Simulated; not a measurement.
# W2In2Si2, PBE: a self-consistent calculation at fixed positions

Program: an electronic-structure code (development build), plane waves with its own PAW datasets. The cell is a known structure type with other elements put in, at an estimated volume. It was generated, and needn't be a real material.

## Input

Lengths are in Å, energies in eV and positions fractional. Keys for the starting density, mixing and convergence are left out.

```yaml
crystal:
  lattice:
    - [3.675092, 0.0, 0.0]
    - [1.837546, -7.981239, 0.0]
    - [0.0, 0.0, -3.560762]
  atoms:
    - { symbol: W, position: [0.91002, 0.17996, 0.75] }
    - { symbol: W, position: [0.08998, 0.82004, 0.25] }
    - { symbol: In, position: [0.30058, 0.39884, 0.25] }
    - { symbol: In, position: [0.69942, 0.60116, 0.75] }
    - { symbol: Si, position: [0.4645, 0.071, 0.25] }
    - { symbol: Si, position: [0.5355, 0.929, 0.75] }
kpoints:
  mp_grid: { grid: [5, 3, 5], shift: [0.0, 0.5, 0.5] }
magnetization:
  spin_polarized: false
scf:
  occupations: { method: cold, width: 0.1256 }
  lower_state_search: "off"
hamiltonian:
  pseudopotentials: { kind: paw }
  xc: pbe
basis:
  ecutwfc: 420
```

## Result

- Free energy: -33232.9822 eV per cell, -5538.8304 eV per atom (its zero depends on the PAW datasets)
- Energy extrapolated to zero smearing: -33232.9830 eV per cell
- Valence electrons: 62
- k-points at the start of the run: 24
- Spin: not polarised

Electrons near each atom are the smooth valence density's integral over a sphere (radii in Å: W 1.40, In 1.40, Si 1.40). The spheres may overlap, only waves up to 11 Å⁻¹ are summed, and the values aren't ionic charges.

| Atom | Electrons |
|---|---|
| W 1 | 12.32 |
| W 2 | 12.32 |
| In 3 | 11.57 |
| In 4 | 11.57 |
| Si 5 | 4.24 |
| Si 6 | 4.24 |

Long-wave Fourier components of the smooth valence density, as its integral over the cell times exp(-iG·r), in electrons:

| h k l | d, Å | Re | Im |
|---|---|---|---|
| 0 1 0 | 7.981 | -2.25 | 0.00 |
| 0 2 0 | 3.991 | -4.13 | 0.00 |
| 1 0 0 | 3.581 | 6.15 | 0.00 |
| 1 1 0 | 3.581 | 6.14 | 0.00 |
| 0 1 1 | 3.252 | 3.71 | 0.00 |
| 0 1 -1 | 3.252 | -3.71 | 0.00 |
| 1 2 0 | 3.024 | 8.77 | 0.00 |
| 1 -1 0 | 3.024 | 8.77 | 0.00 |
| 0 3 0 | 2.660 | -7.33 | 0.00 |
| 0 2 1 | 2.657 | 21.4 | 0.00 |
| 0 2 -1 | 2.657 | -21.4 | 0.00 |
| 1 0 1 | 2.525 | -18.6 | 0.00 |
| 1 0 -1 | 2.525 | 18.6 | 0.00 |
| 1 1 1 | 2.525 | 18.6 | 0.00 |

This state isn't known to be the ground state.
